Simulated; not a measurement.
# Ca6Tl2Au2N2, a composed functional: a self-consistent calculation at fixed positions

Program: an electronic-structure code (development build), plane waves with its own PAW datasets. The cell is a stack of two films. It was generated, and needn't be a real material.

## Input

Lengths are in Å, energies in eV and positions fractional. Keys for the starting density, mixing and convergence are left out.

```yaml
crystal:
  lattice:
    - [5.188695, -0.032014, 0.013431]
    - [-0.022956, 3.654889, 0.046672]
    - [0.037843, 0.183397, 14.406169]
  atoms:
    - { symbol: Ca, position: [0.916765, 0.414007, 0.088119] }
    - { symbol: Ca, position: [0.40462, 0.332964, 0.320726] }
    - { symbol: Tl, position: [0.410232, 0.859992, 0.124153] }
    - { symbol: Tl, position: [0.90367, 0.91341, 0.317265] }
    - { symbol: Au, position: [0.452022, 0.082206, 0.524774] }
    - { symbol: Au, position: [0.975497, 0.170977, 0.594565] }
    - { symbol: Ca, position: [0.484194, 0.618319, 0.888672] }
    - { symbol: Ca, position: [0.978509, 0.154372, 0.820775] }
    - { symbol: "N", position: [0.488719, 0.10291, 0.782126] }
    - { symbol: "N", position: [0.928436, 0.614104, 0.932092] }
    - { symbol: Ca, position: [0.475541, 0.648967, 0.687184] }
    - { symbol: Ca, position: [0.993913, 0.600687, 0.468132] }
kpoints:
  mp_grid: { grid: [4, 5, 2], shift: [0.0, 0.0, 0.0] }
magnetization:
  spin_polarized: false
scf:
  occupations: { method: fermi_dirac }
  lower_state_search: "off"
hamiltonian:
  pseudopotentials: { kind: paw }
  xc: { exchange: pbe, correlation: pbe }
basis:
  ecutwfc: 420
```

## Result

- Free energy: -60860.0725 eV per cell, -5071.6727 eV per atom (its zero depends on the PAW datasets)
- Energy extrapolated to zero smearing: -60860.0077 eV per cell
- Valence electrons: 134
- k-points at the start of the run: 22
- Spin: not polarised

Electrons near each atom are the smooth valence density's integral over a sphere (radii in Å: Ca 1.40, Tl 1.40, Au 1.40, N 1.02). The spheres may overlap, only waves up to 11 Å⁻¹ are summed, and the values aren't ionic charges.

| Atom | Electrons |
|---|---|
| Ca 1 | 8.50 |
| Ca 2 | 8.50 |
| Tl 3 | 11.33 |
| Tl 4 | 11.49 |
| Au 5 | 17.88 |
| Au 6 | 17.98 |
| Ca 7 | 8.65 |
| Ca 8 | 8.56 |
| N 9 | 4.77 |
| N 10 | 4.62 |
| Ca 11 | 8.72 |
| Ca 12 | 8.95 |

Long-wave Fourier components of the smooth valence density, as its integral over the cell times exp(-iG·r), in electrons:

| h k l | d, Å | Re | Im |
|---|---|---|---|
| 0 0 1 | 14.402 | -22.0 | 8.01 |
| 0 0 2 | 7.201 | 10.6 | -7.13 |
| 1 0 0 | 5.188 | 0.19 | -1.35 |
| 1 0 1 | 4.890 | -4.29 | 0.93 |
| 1 0 -1 | 4.873 | -2.49 | 5.80 |
| 0 0 3 | 4.801 | -13.2 | 10.7 |
| 1 0 2 | 4.221 | 1.83 | 0.91 |
| 1 0 -2 | 4.199 | 10.1 | -2.73 |
| 0 1 0 | 3.654 | 12.0 | -8.54 |
| 0 0 4 | 3.601 | -13.9 | -29.0 |
| 0 1 1 | 3.563 | -8.43 | 16.6 |
| 1 0 3 | 3.533 | 6.82 | 12.7 |
| 0 1 -1 | 3.520 | -25.3 | 15.0 |
| 1 0 -3 | 3.514 | 11.0 | 0.64 |

This state isn't known to be the ground state.
